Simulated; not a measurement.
# YFS2, PBE: a self-consistent calculation at fixed positions

Program: an electronic-structure code (development build), plane waves with its own PAW datasets. The cell is a known structure type with other elements put in, then strained and with its atoms displaced. It was generated, and needn't be a real material.

## Input

Lengths are in Å, energies in eV and positions fractional. Keys for the starting density, mixing and convergence are left out.

```yaml
crystal:
  lattice:
    - [3.741115, 0.030147, 0.012694]
    - [-1.84445, 3.169834, -0.020626]
    - [-1.840629, 1.018993, 6.305039]
  atoms:
    - { symbol: "Y", position: [0.52292, 0.475104, 0.495516] }
    - { symbol: F, position: [0.967666, 0.95512, 0.00281] }
    - { symbol: S, position: [0.276645, 0.809774, 0.705618] }
    - { symbol: S, position: [0.845857, 0.28583, 0.234834] }
kpoints:
  mp_grid: { grid: [6, 6, 3], shift: [0.0, 0.0, 0.0] }
magnetization:
  spin_polarized: false
scf:
  occupations: { method: fermi_dirac }
  lower_state_search: "off"
hamiltonian:
  pseudopotentials: { kind: paw }
  xc: pbe
basis:
  ecutwfc: 420
```

## Result

- Free energy: -6461.5274 eV per cell, -1615.3819 eV per atom (its zero depends on the PAW datasets)
- Energy extrapolated to zero smearing: -6461.4443 eV per cell
- Valence electrons: 30
- k-points at the start of the run: 56
- Spin: not polarised

Electrons near each atom are the smooth valence density's integral over a sphere (radii in Å: Y 1.40, F 0.96, S 1.32). The spheres may overlap, only waves up to 11 Å⁻¹ are summed, and the values aren't ionic charges.

| Atom | Electrons |
|---|---|
| Y 1 | 9.23 |
| F 2 | 6.50 |
| S 3 | 5.41 |
| S 4 | 5.13 |

Long-wave Fourier components of the smooth valence density, as its integral over the cell times exp(-iG·r), in electrons:

| h k l | d, Å | Re | Im |
|---|---|---|---|
| 0 0 1 | 6.316 | -3.17 | -0.49 |
| 1 0 0 | 3.203 | 1.04 | 1.29 |
| 0 0 2 | 3.158 | 6.08 | -1.93 |
| 1 -1 -1 | 3.153 | -0.73 | 1.81 |
| 0 1 0 | 3.145 | 0.37 | 0.55 |
| 1 0 -1 | 3.072 | 6.21 | 3.16 |
| 1 -1 0 | 3.044 | 5.53 | -1.62 |
| 0 1 1 | 3.010 | 5.27 | 3.02 |
| 1 0 1 | 2.681 | 13.3 | -0.32 |
| 0 1 -1 | 2.654 | 12.9 | 0.10 |
| 1 -1 -2 | 2.641 | 13.0 | -3.62 |
| 1 0 -2 | 2.465 | 0.70 | 1.89 |
| 1 -1 1 | 2.459 | 2.30 | 0.78 |
| 0 1 2 | 2.427 | 1.20 | 0.27 |

This state isn't known to be the ground state.
